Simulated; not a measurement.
# PrSe, PBE: a self-consistent calculation at fixed positions

Program: an electronic-structure code (development build), plane waves with its own PAW datasets. The cell is a known structure type with other elements put in, then strained and with its atoms displaced. It was generated, and needn't be a real material.

## Input

Lengths are in Å, energies in eV and positions fractional. Keys for the starting density, mixing and convergence are left out.

```yaml
crystal:
  lattice:
    - [0.031945, 3.201753, 3.120195]
    - [3.153414, 0.084647, 3.067492]
    - [3.221207, 3.216843, 0.016855]
  atoms:
    - { symbol: Pr, position: [0.991886, 0.995009, 0.018488] }
    - { symbol: Se, position: [0.475519, 0.510097, 0.505129] }
kpoints:
  mp_grid: { grid: [5, 5, 5], shift: [0.0, 0.0, 0.5] }
magnetization:
  spin_polarized: false
scf:
  occupations: { method: fermi_dirac }
  lower_state_search: "off"
hamiltonian:
  pseudopotentials: { kind: paw }
  xc: pbe
basis:
  ecutwfc: 420
```

## Result

- Free energy: -12406.6648 eV per cell, -6203.3324 eV per atom (its zero depends on the PAW datasets)
- Energy extrapolated to zero smearing: -12406.4052 eV per cell
- Valence electrons: 29
- k-points at the start of the run: 63
- Spin: not polarised

Electrons near each atom are the smooth valence density's integral over a sphere (radii in Å: Pr 1.40, Se 1.40). The spheres may overlap, only waves up to 11 Å⁻¹ are summed, and the values aren't ionic charges.

| Atom | Electrons |
|---|---|
| Pr 1 | 10.38 |
| Se 2 | 15.05 |

Long-wave Fourier components of the smooth valence density, as the integral over the cell of the density times exp(-iG·r), in electrons:

| h k l | d, Å | Re | Im |
|---|---|---|---|
| 1 1 1 | 3.676 | -5.10 | -0.96 |
| 0 0 1 | 3.650 | -5.16 | -0.44 |
| 1 0 0 | 3.629 | -4.99 | -1.51 |
| 0 1 0 | 3.548 | -5.13 | 0.99 |
| 0 1 1 | 3.170 | 17.3 | -1.59 |
| 1 0 1 | 3.165 | 17.2 | 0.97 |
| 1 1 0 | 3.085 | 16.8 | 1.48 |
| 1 1 2 | 2.276 | 12.2 | -0.29 |
| 2 1 1 | 2.234 | 11.8 | 1.87 |
| 1 0 -1 | 2.224 | 11.7 | 2.14 |
| 1 -1 0 | 2.205 | 11.6 | 1.90 |
| 1 2 1 | 2.198 | 11.7 | -0.05 |
| 0 1 -1 | 2.185 | 11.6 | 0.20 |
| 2 1 2 | 1.931 | -5.06 | -1.55 |

This state isn't known to be the ground state. Spin polarisation was switched off, and a magnetic state may lie much lower.
